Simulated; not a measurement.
# Pd2Cl4, PBE: a self-consistent calculation at fixed positions

Program: an electronic-structure code (development build), plane waves with its own PAW datasets. The cell is strained, with displaced atoms. It was generated, and needn't be a real material.

## Input

Lengths are in Å, energies in eV and positions fractional. Keys for the starting density, mixing and convergence are left out.

```yaml
crystal:
  lattice:
    - [3.616004, -0.031488, 0.030478]
    - [-0.027603, 3.301951, -0.028749]
    - [0.087994, -0.094684, 10.631115]
  atoms:
    - { symbol: Pd, position: [0.98023, 0.517436, 0.003258] }
    - { symbol: Pd, position: [0.513603, 0.972244, 0.501063] }
    - { symbol: Cl, position: [0.167609, 0.984285, 0.121688] }
    - { symbol: Cl, position: [0.313806, 0.494194, 0.629869] }
    - { symbol: Cl, position: [0.660807, 0.516371, 0.377333] }
    - { symbol: Cl, position: [0.807054, 0.973209, 0.875368] }
kpoints:
  mp_grid: { grid: [5, 5, 2], shift: [0.0, 0.5, 0.0] }
magnetization:
  spin_polarized: false
scf:
  occupations: { method: fermi_dirac }
  lower_state_search: "off"
hamiltonian:
  pseudopotentials: { kind: paw }
  xc: pbe
basis:
  ecutwfc: 420
```

## Result

- Free energy: -18265.0240 eV per cell, -3044.1707 eV per atom (its zero depends on the PAW datasets)
- Energy extrapolated to zero smearing: -18265.0230 eV per cell
- Valence electrons: 64
- k-points at the start of the run: 26
- Spin: not polarised

Electrons near each atom are the smooth valence density's integral over a sphere (radii in Å: Pd 1.40, Cl 1.28). The spheres may overlap, only waves up to 11 Å⁻¹ are summed, and the values aren't ionic charges.

| Atom | Electrons |
|---|---|
| Pd 1 | 17.81 |
| Pd 2 | 17.81 |
| Cl 3 | 6.47 |
| Cl 4 | 6.35 |
| Cl 5 | 6.51 |
| Cl 6 | 6.39 |

Long-wave Fourier components of the smooth valence density, as its integral over the cell times exp(-iG·r), in electrons:

| h k l | d, Å | Re | Im |
|---|---|---|---|
| 0 0 1 | 10.629 | 0.18 | 0.07 |
| 0 0 2 | 5.314 | 30.9 | -0.81 |
| 1 0 0 | 3.615 | -0.37 | 2.69 |
| 0 0 3 | 3.543 | 0.32 | -1.11 |
| 1 0 1 | 3.440 | 30.3 | 0.35 |
| 1 0 -1 | 3.406 | 30.1 | 1.11 |
| 0 1 0 | 3.301 | -0.17 | 4.90 |
| 0 1 -1 | 3.168 | -13.6 | -0.46 |
| 0 1 1 | 3.137 | -13.1 | -0.03 |
| 1 0 2 | 3.012 | -12.0 | 1.28 |
| 1 0 -2 | 2.966 | 11.9 | 3.83 |
| 0 1 -2 | 2.826 | 0.76 | 2.87 |
| 0 1 2 | 2.783 | -0.42 | 3.41 |
| 0 0 4 | 2.657 | 9.51 | -0.82 |

This state isn't known to be the ground state.
